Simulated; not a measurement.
# Si2ErPd2, r2SCAN: a self-consistent calculation at fixed positions

Program: an electronic-structure code (development build), plane waves with its own PAW datasets. The cell matches entry 1541048 of the Crystallography Open Database, at 1.018 times its volume per atom.

## Input

Lengths are in Å, energies in eV and positions fractional. Keys for the starting density, mixing and convergence are left out.

```yaml
crystal:
  lattice:
    - [-2.0485094, 2.0485094, 4.95777508]
    - [2.0485094, -2.0485094, 4.95777508]
    - [2.0485094, 2.0485094, -4.95777508]
  atoms:
    - { symbol: Si, position: [0.384, 0.384, 0.0] }
    - { symbol: Si, position: [0.616, 0.616, 0.0] }
    - { symbol: Er, position: [0.0, 0.0, 0.0], spin: 3.0 }
    - { symbol: Pd, position: [0.75, 0.25, 0.5], spin: 1.0 }
    - { symbol: Pd, position: [0.25, 0.75, 0.5], spin: 1.0 }
kpoints:
  mp_grid: { grid: [5, 5, 6], shift: [0.0, 0.0, 0.5] }
magnetization:
  spin_polarized: true
scf:
  occupations: { method: cold, width: 0.0223 }
hamiltonian:
  pseudopotentials: { kind: paw }
  xc: r2scan
basis:
  ecutwfc: 500
```

## Result

- Free energy: -27353.9765 eV per cell, -5470.7953 eV per atom (its zero depends on the PAW datasets)
- Energy extrapolated to zero smearing: -27353.9765 eV per cell
- Valence electrons: 66
- k-points at the start of the run: 75 (the crystal's symmetry wasn't imposed)
- Spin: collinear
- Total spin moment of the cell: about 2.9 μB

Electrons near each atom are the smooth valence density's integral over a sphere (radii in Å: Si 1.40, Er 1.40, Pd 1.40). The spheres may overlap, only waves up to 11 Å⁻¹ are summed, and the values aren't ionic charges. The spin moments are the program's own, from other spheres that don't overlap.

| Atom | Electrons | Spin moment, μB |
|---|---|---|
| Si 1 | 3.79 | -0.01 |
| Si 2 | 3.79 | -0.01 |
| Er 3 | 19.78 | 2.92 |
| Pd 4 | 17.64 | 0.00 |
| Pd 5 | 17.64 | 0.00 |

Long-wave Fourier components of the smooth valence density, as its integral over the cell times exp(-iG·r), in electrons:

| h k l | d, Å | Re | Im |
|---|---|---|---|
| 1 1 -1 | 4.958 | -11.5 | 0.00 |
| 0 1 0 | 3.787 | 13.7 | 0.00 |
| 0 1 -1 | 3.787 | 13.7 | 0.00 |
| 1 0 0 | 3.787 | 13.7 | 0.00 |
| 1 0 -1 | 3.787 | 13.7 | 0.00 |
| 0 0 1 | 2.897 | -6.77 | 0.00 |
| 1 -1 0 | 2.897 | -6.76 | 0.00 |
| 1 2 -2 | 2.572 | 13.5 | 0.00 |
| 1 2 -1 | 2.572 | 13.5 | 0.00 |
| 2 1 -1 | 2.572 | 13.5 | 0.00 |
| 2 1 -2 | 2.572 | 13.5 | 0.00 |
| 0 2 -1 | 2.501 | 32.4 | 0.00 |
| 1 1 0 | 2.501 | 32.4 | 0.00 |
| 1 1 -2 | 2.501 | 32.4 | 0.00 |

This state isn't known to be the ground state. An open f shell has many self-consistent states, and a run often ends in a higher one.
